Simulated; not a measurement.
# Pt3As, BLYP with spin-orbit coupling: a self-consistent calculation at fixed positions

Program: an electronic-structure code (development build), plane waves with its own PAW datasets. The cell is a known structure type with other elements put in, at an estimated volume. It was generated, and needn't be a real material.

## Input

Lengths are in Å, energies in eV and positions fractional. Keys for the starting density, mixing and convergence are left out.

```yaml
crystal:
  lattice:
    - [4.032694, 0.0, 0.0]
    - [0.0, 4.032694, 0.0]
    - [0.0, 0.0, 4.032694]
  atoms:
    - { symbol: Pt, position: [0.0, 0.5, 0.5] }
    - { symbol: Pt, position: [0.5, 0.0, 0.5] }
    - { symbol: Pt, position: [0.5, 0.5, 0.0] }
    - { symbol: As, position: [0.0, 0.0, 0.0] }
kpoints:
  mp_grid: { grid: [5, 5, 5], shift: [0.0, 0.0, 0.0] }
magnetization:
  noncollinear: true
  spin_orbit: true
scf:
  occupations: { method: fermi_dirac, width: 0.0109 }
hamiltonian:
  pseudopotentials: { kind: paw_fr }
  xc: blyp
basis:
  ecutwfc: 420
```

## Result

- Free energy: -42618.5409 eV per cell, -10654.6352 eV per atom (its zero depends on the PAW datasets)
- Energy extrapolated to zero smearing: -42618.5400 eV per cell
- Valence electrons: 69
- k-points at the start of the run: 10
- Spin: spinor wavefunctions, with every site's spin moment under 0.01 μB

Electrons near each atom are the smooth valence density's integral over a sphere (radii in Å: Pt 1.40, As 1.40). The spheres may overlap, only waves up to 11 Å⁻¹ are summed, and the values aren't ionic charges.

| Atom | Electrons |
|---|---|
| Pt 1 | 16.96 |
| Pt 2 | 16.96 |
| Pt 3 | 16.96 |
| As 4 | 13.90 |

Long-wave Fourier components of the smooth valence density, as its integral over the cell times exp(-iG·r), in electrons:

| h k l | d, Å | Re | Im |
|---|---|---|---|
| 0 0 1 | 4.033 | -1.78 | 0.00 |
| 0 1 0 | 4.033 | -1.78 | 0.00 |
| 1 0 0 | 4.033 | -1.78 | 0.00 |
| 0 1 1 | 2.852 | -0.68 | 0.00 |
| 0 1 -1 | 2.852 | -0.68 | 0.00 |
| 1 0 1 | 2.852 | -0.68 | 0.00 |
| 1 0 -1 | 2.852 | -0.68 | 0.00 |
| 1 1 0 | 2.852 | -0.68 | 0.00 |
| 1 -1 0 | 2.852 | -0.68 | 0.00 |
| 1 1 1 | 2.328 | 32.5 | 0.00 |
| 1 1 -1 | 2.328 | 32.5 | 0.00 |
| 1 -1 1 | 2.328 | 32.5 | 0.00 |
| 1 -1 -1 | 2.328 | 32.5 | 0.00 |
| 0 0 2 | 2.016 | 26.6 | 0.00 |

This state isn't known to be the ground state.
